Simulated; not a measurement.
# NdCa2Rb, r2SCAN: a self-consistent calculation at fixed positions

Program: an electronic-structure code (development build), plane waves with its own PAW datasets. The cell is a known structure type with other elements put in, at an estimated volume. It was generated, and needn't be a real material.

## Input

Lengths are in Å, energies in eV and positions fractional. Keys for the starting density, mixing and convergence are left out.

```yaml
crystal:
  lattice:
    - [2.11703011, 3.66679832, 0.0]
    - [-2.11703011, 3.66679832, 0.0]
    - [0.0, -2.44453221, 7.9863688]
  atoms:
    - { symbol: Nd, position: [0.5, 0.5, 0.5] }
    - { symbol: Ca, position: [0.2309, 0.2309, 0.6927] }
    - { symbol: Ca, position: [0.7691, 0.7691, 0.3073] }
    - { symbol: Rb, position: [0.0, 0.0, 0.0] }
kpoints:
  mp_grid: { grid: [5, 5, 3], shift: [0.0, 0.0, 0.0] }
magnetization:
  spin_polarized: false
scf:
  occupations: { method: fermi_dirac }
  lower_state_search: standard
hamiltonian:
  pseudopotentials: { kind: paw }
  xc: r2scan
basis:
  ecutwfc: 500
```

## Result

- Free energy: -14259.7342 eV per cell, -3564.9335 eV per atom (its zero depends on the PAW datasets)
- Energy extrapolated to zero smearing: -14259.5331 eV per cell
- Valence electrons: 43
- k-points at the start of the run: 38 (the crystal's symmetry wasn't imposed)
- Spin: not polarised

Electrons near each atom are the smooth valence density's integral over a sphere (radii in Å: Nd 1.40, Ca 1.40, Rb 1.40). The spheres may overlap, only waves up to 11 Å⁻¹ are summed, and the values aren't ionic charges.

| Atom | Electrons |
|---|---|
| Nd 1 | 11.83 |
| Ca 2 | 8.65 |
| Ca 3 | 8.65 |
| Rb 4 | 7.53 |

Long-wave Fourier components of the smooth valence density, as its integral over the cell times exp(-iG·r), in electrons:

| h k l | d, Å | Re | Im |
|---|---|---|---|
| 0 0 1 | 7.986 | -11.0 | 0.00 |
| 0 0 2 | 3.993 | 3.92 | 0.00 |
| 0 1 0 | 3.625 | -1.36 | 0.00 |
| 1 0 0 | 3.625 | -1.36 | 0.00 |
| 1 1 -1 | 3.625 | -1.37 | 0.00 |
| 0 1 -1 | 3.506 | 0.59 | 0.00 |
| 1 0 -1 | 3.506 | 0.59 | 0.00 |
| 1 1 0 | 3.506 | 0.59 | 0.00 |
| 0 1 1 | 3.127 | 21.1 | 0.00 |
| 1 0 1 | 3.127 | 21.1 | 0.00 |
| 1 1 -2 | 3.127 | 21.1 | 0.00 |
| 0 1 -2 | 2.912 | 4.01 | 0.00 |
| 1 0 -2 | 2.912 | 4.01 | 0.00 |
| 1 1 1 | 2.912 | 4.01 | 0.00 |

This state isn't known to be the ground state.
